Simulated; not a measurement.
# Rb2CrCl4, HSE06: a self-consistent calculation at fixed positions

Program: an electronic-structure code (development build), plane waves with its own PAW datasets. The cell matches entry 1533153 of the Crystallography Open Database, at 1.039 times its volume per atom.

## Input

Lengths are in Å, energies in eV and positions fractional. Keys for the starting density, mixing and convergence are left out.

```yaml
crystal:
  lattice:
    - [0.0, 5.207533, 0.0]
    - [5.207533, 0.0, 0.0]
    - [2.603767, 2.603767, -7.984985]
  atoms:
    - { symbol: Rb, position: [0.362, 0.362, 0.276] }
    - { symbol: Rb, position: [0.638, 0.638, 0.724] }
    - { symbol: Cr, position: [0.0, 0.0, 0.0] }
    - { symbol: Cl, position: [0.6544, 0.1544, 0.6912] }
    - { symbol: Cl, position: [0.1544, 0.6544, 0.6912] }
    - { symbol: Cl, position: [0.3456, 0.8456, 0.3088] }
    - { symbol: Cl, position: [0.8456, 0.3456, 0.3088] }
kpoints:
  mp_grid: { grid: [2, 2, 1], shift: [0, 0, 0] }
magnetization:
  spin_polarized: false
scf:
  occupations: { method: fermi_dirac }
hamiltonian:
  pseudopotentials: { kind: paw }
  xc: hse06
basis:
  ecutwfc: 420
```

## Result

The hybrid ran on the mesh above. Its free energy and density were then corrected to a 4×4×3 mesh, by adding the change that a PBE run showed between the two meshes.

- Free energy: -14234.8246 eV per cell, -2033.5464 eV per atom (its zero depends on the PAW datasets)
- Valence electrons: 60
- k-points at the start of the run: 3
- Spin: not polarised

Electrons near each atom are the smooth valence density's integral over a sphere (radii in Å: Rb 1.40, Cr 1.40, Cl 1.28). The spheres may overlap, only waves up to 11 Å⁻¹ are summed, and the values aren't ionic charges.

| Atom | Electrons |
|---|---|
| Rb 1 | 7.73 |
| Rb 2 | 7.73 |
| Cr 3 | 12.20 |
| Cl 4 | 6.25 |
| Cl 5 | 6.25 |
| Cl 6 | 6.25 |
| Cl 7 | 6.25 |

Long-wave Fourier components of the smooth valence density, as its integral over the cell times exp(-iG·r), in electrons:

| h k l | d, Å | Re | Im |
|---|---|---|---|
| 0 0 1 | 7.985 | 0.70 | 0.00 |
| 0 1 0 | 4.951 | 2.97 | 0.00 |
| 1 0 0 | 4.951 | 2.97 | 0.00 |
| 0 1 1 | 4.951 | 2.97 | 0.00 |
| 1 0 1 | 4.951 | 2.97 | 0.00 |
| 0 0 2 | 3.993 | -15.0 | 0.00 |
| 0 1 -1 | 3.723 | 19.4 | 0.00 |
| 1 0 -1 | 3.723 | 19.4 | 0.00 |
| 0 1 2 | 3.723 | 19.4 | 0.00 |
| 1 0 2 | 3.723 | 19.4 | 0.00 |
| 1 -1 0 | 3.682 | 2.59 | 0.00 |
| 1 1 1 | 3.682 | 2.60 | 0.00 |
| 1 1 0 | 3.344 | 14.0 | 0.00 |
| 1 1 2 | 3.344 | 14.0 | 0.00 |

This state isn't known to be the ground state.
